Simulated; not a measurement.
# Li2Pd2Al2O8, BLYP: a self-consistent calculation at fixed positions

Program: an electronic-structure code (development build), plane waves with its own PAW datasets. The cell is a known structure type with other elements put in, at an estimated volume. It was generated, and needn't be a real material.

## Input

Lengths are in Å, energies in eV and positions fractional. Keys for the starting density, mixing and convergence are left out.

```yaml
crystal:
  lattice:
    - [0.0, 5.958799, 0.0]
    - [5.808008, 0.0, 0.0]
    - [2.904004, 2.979399, -4.491923]
  atoms:
    - { symbol: Li, position: [0.0, 0.0, 0.5] }
    - { symbol: Li, position: [0.0, 0.5, 0.5] }
    - { symbol: Pd, position: [0.0, 0.0, 0.0] }
    - { symbol: Pd, position: [0.5, 0.0, 0.0] }
    - { symbol: Al, position: [0.636, 0.386, 0.228] }
    - { symbol: Al, position: [0.364, 0.614, 0.772] }
    - { symbol: O, position: [0.2912, 0.2748, 0.4504] }
    - { symbol: O, position: [0.7584, 0.2748, 0.4504] }
    - { symbol: O, position: [0.7088, 0.7252, 0.5496] }
    - { symbol: O, position: [0.2416, 0.7252, 0.5496] }
    - { symbol: O, position: [0.2493, 0.2345, 0.0014] }
    - { symbol: O, position: [0.2493, 0.7641, 0.0014] }
    - { symbol: O, position: [0.7507, 0.2359, 0.9986] }
    - { symbol: O, position: [0.7507, 0.7655, 0.9986] }
kpoints:
  mp_grid: { grid: [4, 4, 4], shift: [0.0, 0.0, 0.0] }
magnetization:
  spin_polarized: false
scf:
  occupations: { method: fermi_dirac }
  lower_state_search: "off"
hamiltonian:
  pseudopotentials: { kind: paw }
  xc: blyp
basis:
  ecutwfc: 420
```

## Result

- Free energy: -20023.1145 eV per cell, -1430.2225 eV per atom (its zero depends on the PAW datasets)
- Energy extrapolated to zero smearing: -20023.0033 eV per cell
- Valence electrons: 96
- k-points at the start of the run: 18
- Spin: not polarised

Electrons near each atom are the smooth valence density's integral over a sphere (radii in Å: Li 1.40, Pd 1.40, Al 1.40, O 0.95). The spheres may overlap, only waves up to 11 Å⁻¹ are summed, and the values aren't ionic charges.

| Atom | Electrons |
|---|---|
| Li 1 | 3.03 |
| Li 2 | 3.03 |
| Pd 3 | 17.40 |
| Pd 4 | 17.40 |
| Al 5 | 4.19 |
| Al 6 | 4.19 |
| O 7 | 5.63 |
| O 8 | 5.63 |
| O 9 | 5.63 |
| O 10 | 5.63 |
| O 11 | 5.71 |
| O 12 | 5.71 |
| O 13 | 5.71 |
| O 14 | 5.71 |

Long-wave Fourier components of the smooth valence density, as its integral over the cell times exp(-iG·r), in electrons:

| h k l | d, Å | Re | Im |
|---|---|---|---|
| 1 0 1 | 4.966 | -0.63 | 0.00 |
| 1 0 0 | 4.966 | 0.63 | 0.00 |
| 0 1 0 | 4.878 | 26.1 | 0.00 |
| 0 1 1 | 4.878 | 26.1 | 0.00 |
| 0 0 1 | 4.492 | 25.0 | 0.00 |
| 1 1 0 | 3.052 | 1.48 | 0.00 |
| 1 1 2 | 3.052 | -1.48 | 0.00 |
| 1 -1 1 | 3.052 | -1.48 | 0.00 |
| 1 -1 -1 | 3.052 | 1.48 | 0.00 |
| 2 0 1 | 2.979 | 17.9 | 0.00 |
| 0 2 1 | 2.904 | 19.7 | 0.00 |
| 1 0 2 | 2.676 | 2.13 | 0.00 |
| 1 0 -1 | 2.676 | -2.13 | 0.00 |
| 0 1 2 | 2.662 | 30.2 | 0.00 |

This state isn't known to be the ground state.
